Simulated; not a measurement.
# H2K2F8Pb, a composed functional: a self-consistent calculation at fixed positions

Program: an electronic-structure code (development build), plane waves with its own PAW datasets. The cell is a slab in vacuum. It was generated, and needn't be a real material.

## Input

Lengths are in Å, energies in eV and positions fractional. Keys for the starting density, mixing and convergence are left out.

```yaml
crystal:
  lattice:
    - [7.438286, 0.0, 0.0]
    - [-0.023701, -5.629283, 0.0]
    - [0.0, 0.0, 20.77533933]
  atoms:
    - { symbol: H, position: [0.47455, 0.156859, 0.59086108] }
    - { symbol: H, position: [0.933827, 0.144832, 0.51432827] }
    - { symbol: K, position: [0.711736, 0.63904, 0.46313155] }
    - { symbol: K, position: [0.421156, 0.13243, 0.4271644] }
    - { symbol: F, position: [0.015085, 0.626418, 0.40913893] }
    - { symbol: F, position: [0.124026, 0.146955, 0.47725953] }
    - { symbol: Pb, position: [0.209178, 0.664231, 0.55053795] }
    - { symbol: F, position: [0.502063, 0.386468, 0.54432349] }
    - { symbol: F, position: [0.50101, 0.932924, 0.54538557] }
    - { symbol: F, position: [0.340127, 0.637479, 0.43249662] }
    - { symbol: F, position: [0.92124, 0.921945, 0.55394084] }
    - { symbol: F, position: [0.779617, 0.145388, 0.45604984] }
    - { symbol: F, position: [0.921614, 0.386398, 0.55017484] }
kpoints:
  mp_grid: { grid: [3, 3, 1], shift: [0.0, 0.0, 0.0] }
magnetization:
  spin_polarized: false
scf:
  occupations: { method: fermi_dirac }
  lower_state_search: "off"
hamiltonian:
  pseudopotentials: { kind: paw }
  xc: { exchange: r2scan, correlation: pbesol }
efield:
  axis: 3
  dipole_correction: true
basis:
  ecutwfc: 500
```

## Result

- Free energy: -21543.4740 eV per cell, -1657.1903 eV per atom (its zero depends on the PAW datasets)
- Energy extrapolated to zero smearing: -21543.2101 eV per cell
- Valence electrons: 90
- k-points at the start of the run: 5
- Spin: not polarised

Electrons near each atom are the smooth valence density's integral over a sphere (radii in Å: H 0.66, K 1.40, F 0.96, Pb 1.40). The spheres may overlap, only waves up to 11 Å⁻¹ are summed, and the values aren't ionic charges.

| Atom | Electrons |
|---|---|
| H 1 | 0.34 |
| H 2 | 0.37 |
| K 3 | 7.83 |
| K 4 | 7.83 |
| F 5 | 6.48 |
| F 6 | 6.59 |
| Pb 7 | 11.56 |
| F 8 | 6.62 |
| F 9 | 6.62 |
| F 10 | 6.59 |
| F 11 | 6.62 |
| F 12 | 6.57 |
| F 13 | 6.60 |

Long-wave Fourier components of the smooth valence density, as its integral over the cell times exp(-iG·r), in electrons:

| h k l | d, Å | Re | Im |
|---|---|---|---|
| 0 0 1 | 20.775 | -83.9 | -2.26 |
| 0 0 2 | 10.388 | 67.1 | 3.02 |
| 1 0 0 | 7.438 | 2.08 | -5.25 |
| 1 0 1 | 7.003 | -1.93 | 5.17 |
| 1 0 -1 | 7.003 | -1.63 | 3.57 |
| 0 0 3 | 6.925 | -43.5 | -1.46 |
| 1 0 2 | 6.048 | 0.96 | -3.72 |
| 1 0 -2 | 6.048 | 1.15 | -0.33 |
| 0 1 0 | 5.629 | -3.68 | 4.92 |
| 0 1 1 | 5.433 | 2.52 | -3.22 |
| 0 1 -1 | 5.433 | 3.42 | -4.73 |
| 0 0 4 | 5.194 | 18.2 | -2.22 |
| 1 0 3 | 5.069 | 0.67 | 1.62 |
| 1 0 -3 | 5.069 | -1.31 | -3.62 |

This state isn't known to be the ground state.
